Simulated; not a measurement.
# K2PtSe2, r2SCAN: a self-consistent calculation at fixed positions

Program: an electronic-structure code (development build), plane waves with its own PAW datasets. The cell is a known structure type with other elements put in, at an estimated volume. It was generated, and needn't be a real material.

## Input

Lengths are in Å, energies in eV and positions fractional. Keys for the starting density, mixing and convergence are left out.

```yaml
crystal:
  lattice:
    - [0.0, 0.0, 3.695054]
    - [4.822096, -3.64359, 1.847527]
    - [4.822096, 3.64359, -1.847527]
  atoms:
    - { symbol: K, position: [0.5, 0.692, 0.692] }
    - { symbol: K, position: [0.5, 0.308, 0.308] }
    - { symbol: Pt, position: [0.0, 0.0, 0.0] }
    - { symbol: Se, position: [0.716, 0.784, 0.216] }
    - { symbol: Se, position: [0.284, 0.216, 0.784] }
kpoints:
  mp_grid: { grid: [6, 3, 3], shift: [0.5, 0.5, 0.5] }
magnetization:
  spin_polarized: false
scf:
  occupations: { method: fermi_dirac }
  lower_state_search: "off"
hamiltonian:
  pseudopotentials: { kind: paw }
  xc: r2scan
basis:
  ecutwfc: 500
```

## Result

- Free energy: -26583.2818 eV per cell, -5316.6564 eV per atom (its zero depends on the PAW datasets)
- Energy extrapolated to zero smearing: -26583.2816 eV per cell
- Valence electrons: 68
- k-points at the start of the run: 18
- Spin: not polarised

Electrons near each atom are the smooth valence density's integral over a sphere (radii in Å: K 1.40, Pt 1.40, Se 1.40). The spheres may overlap, only waves up to 11 Å⁻¹ are summed, and the values aren't ionic charges.

| Atom | Electrons |
|---|---|
| K 1 | 7.85 |
| K 2 | 7.85 |
| Pt 3 | 17.23 |
| Se 4 | 15.26 |
| Se 5 | 15.26 |

Long-wave Fourier components of the smooth valence density, as its integral over the cell times exp(-iG·r), in electrons:

| h k l | d, Å | Re | Im |
|---|---|---|---|
| 0 0 1 | 5.814 | 16.4 | 0.00 |
| 0 1 0 | 5.814 | 16.4 | 0.00 |
| 0 1 1 | 4.822 | 31.7 | 0.00 |
| 0 1 -1 | 3.644 | 2.08 | 0.00 |
| 1 0 -1 | 3.450 | -7.59 | 0.00 |
| 1 1 0 | 3.450 | -7.59 | 0.00 |
| 1 0 0 | 3.296 | -3.87 | 0.00 |
| 1 1 -1 | 3.296 | -3.87 | 0.00 |
| 0 1 2 | 2.941 | 23.8 | 0.00 |
| 0 2 1 | 2.941 | 23.8 | 0.00 |
| 0 0 2 | 2.907 | -16.2 | 0.00 |
| 0 2 0 | 2.907 | -16.2 | 0.00 |
| 1 0 -2 | 2.721 | 12.5 | 0.00 |
| 1 1 1 | 2.721 | 12.5 | 0.00 |

This state isn't known to be the ground state.
